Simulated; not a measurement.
# Cs2YCd2Se6, a composed functional: a self-consistent calculation at fixed positions

Program: an electronic-structure code (development build), plane waves with its own PAW datasets. The cell is a crystal's, with a point defect. It was generated, and needn't be a real material.

## Input

Lengths are in Å, energies in eV and positions fractional. Keys for the starting density, mixing and convergence are left out.

```yaml
crystal:
  lattice:
    - [4.201121, -0.026619, 0.023575]
    - [2.150233, -8.03427, 0.07958]
    - [-0.061538, 0.094828, -11.885762]
  atoms:
    - { symbol: Cs, position: [0.748022, 0.499855, 0.749141] }
    - { symbol: Cs, position: [0.240022, 0.480504, 0.250578] }
    - { symbol: "Y", position: [0.018056, 0.982587, 0.996977] }
    - { symbol: Cd, position: [0.42709, 0.100113, 0.754561] }
    - { symbol: Cd, position: [0.508117, 0.919318, 0.248211] }
    - { symbol: Se, position: [0.386274, 0.220644, 0.954165] }
    - { symbol: Se, position: [0.62503, 0.750586, 0.456572] }
    - { symbol: Se, position: [0.605977, 0.751316, 0.030017] }
    - { symbol: Se, position: [0.352334, 0.258053, 0.546865] }
    - { symbol: Se, position: [0.049921, 0.881319, 0.762784] }
    - { symbol: Se, position: [0.930932, 0.125172, 0.24368] }
kpoints:
  mp_grid: { grid: [5, 3, 2], shift: [0.0, 0.5, 0.5] }
magnetization:
  spin_polarized: false
scf:
  occupations: { method: gaussian, width: 0.1724 }
  lower_state_search: "off"
hamiltonian:
  pseudopotentials: { kind: paw }
  xc:
    exchange: { pbe: { weight: 1.0, kappa: 1.0, mu: 0.2705 } }
    correlation: pbesol
basis:
  ecutwfc: 420
```

## Result

- Free energy: -65011.8904 eV per cell, -5910.1719 eV per atom (its zero depends on the PAW datasets)
- Energy extrapolated to zero smearing: -65011.7936 eV per cell
- Valence electrons: 165
- k-points at the start of the run: 15
- Spin: not polarised

Electrons near each atom are the smooth valence density's integral over a sphere (radii in Å: Cs 1.40, Y 1.40, Cd 1.40, Se 1.40). The spheres may overlap, only waves up to 11 Å⁻¹ are summed, and the values aren't ionic charges.

| Atom | Electrons |
|---|---|
| Cs 1 | 6.70 |
| Cs 2 | 6.68 |
| Y 3 | 8.79 |
| Cd 4 | 18.73 |
| Cd 5 | 18.66 |
| Se 6 | 15.07 |
| Se 7 | 14.65 |
| Se 8 | 15.02 |
| Se 9 | 14.68 |
| Se 10 | 14.96 |
| Se 11 | 14.98 |

Long-wave Fourier components of the smooth valence density, as its integral over the cell times exp(-iG·r), in electrons:

| h k l | d, Å | Re | Im |
|---|---|---|---|
| 0 0 1 | 11.884 | 13.2 | 1.99 |
| 0 1 0 | 8.020 | 50.1 | -1.96 |
| 0 1 -1 | 6.699 | 0.89 | 1.82 |
| 0 1 1 | 6.598 | 27.5 | 1.48 |
| 0 0 2 | 5.942 | -18.5 | 4.11 |
| 0 1 -2 | 4.812 | -23.4 | 2.15 |
| 0 1 2 | 4.737 | -31.0 | 8.80 |
| 1 1 0 | 4.076 | -36.9 | -6.33 |
| 1 0 0 | 4.051 | -35.4 | -7.19 |
| 0 2 0 | 4.010 | -20.0 | -2.03 |
| 0 0 3 | 3.961 | 2.84 | 4.14 |
| 1 1 -1 | 3.873 | 26.9 | 1.36 |
| 1 0 -1 | 3.842 | -12.8 | -1.52 |
| 1 1 1 | 3.839 | -11.0 | -3.57 |

This state isn't known to be the ground state.
